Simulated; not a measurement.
# Bi4Th2, a composed functional: a self-consistent calculation at fixed positions

Program: an electronic-structure code (development build), plane waves with its own PAW datasets. The cell is a known structure type with other elements put in, then strained and with its atoms displaced. It was generated, and needn't be a real material.

## Input

Lengths are in Å, energies in eV and positions fractional. Keys for the starting density, mixing and convergence are left out.

```yaml
crystal:
  lattice:
    - [0.001302, 4.600172, 4.600658]
    - [4.60364, -3.3e-05, 4.601993]
    - [4.603965, 4.601833, -0.000358]
  atoms:
    - { symbol: Bi, position: [0.624727, 0.622251, 0.649913] }
    - { symbol: Bi, position: [0.094587, 0.640615, 0.633342] }
    - { symbol: Bi, position: [0.61466, 0.576011, 0.126344] }
    - { symbol: Bi, position: [0.579075, 0.143378, 0.63661] }
    - { symbol: Th, position: [0.967208, 0.048731, 0.981171] }
    - { symbol: Th, position: [0.247473, 0.202594, 0.250449] }
kpoints:
  mp_grid: { grid: [4, 4, 4], shift: [0.0, 0.0, 0.0] }
magnetization:
  spin_polarized: false
scf:
  occupations: { method: methfessel_paxton, width: 0.0102 }
  lower_state_search: "off"
hamiltonian:
  pseudopotentials: { kind: paw }
  xc: { exchange: b88, correlation: pbe }
basis:
  ecutwfc: 420
```

## Result

- Free energy: -76332.6219 eV per cell, -12722.1036 eV per atom (its zero depends on the PAW datasets)
- Energy extrapolated to zero smearing: -76332.6218 eV per cell
- Valence electrons: 84
- k-points at the start of the run: 36
- Spin: not polarised

Electrons near each atom are the smooth valence density's integral over a sphere (radii in Å: Bi 1.40, Th 1.40). The spheres may overlap, only waves up to 11 Å⁻¹ are summed, and the values aren't ionic charges.

| Atom | Electrons |
|---|---|
| Bi 1 | 12.90 |
| Bi 2 | 12.88 |
| Bi 3 | 12.92 |
| Bi 4 | 12.87 |
| Th 5 | 8.46 |
| Th 6 | 8.43 |

Long-wave Fourier components of the smooth valence density, as the integral over the cell of the density times exp(-iG·r), in electrons:

| h k l | d, Å | Re | Im |
|---|---|---|---|
| 0 0 1 | 5.315 | -6.48 | 12.0 |
| 0 1 0 | 5.314 | -9.29 | 3.49 |
| 1 1 1 | 5.314 | -5.46 | -13.9 |
| 1 0 0 | 5.312 | -10.1 | 8.93 |
| 0 1 1 | 4.603 | -4.20 | -3.89 |
| 1 1 0 | 4.601 | 1.66 | -2.39 |
| 1 0 1 | 4.601 | -1.86 | 2.48 |
| 1 1 2 | 3.255 | 9.21 | 1.53 |
| 1 2 1 | 3.255 | 5.86 | 7.21 |
| 0 1 -1 | 3.254 | 8.41 | -1.81 |
| 1 0 -1 | 3.254 | 8.19 | 2.13 |
| 1 -1 0 | 3.254 | 8.74 | -7.09 |
| 2 1 1 | 3.253 | 7.11 | 8.34 |
| 1 2 2 | 2.776 | 15.7 | -10.2 |

This state isn't known to be the ground state.
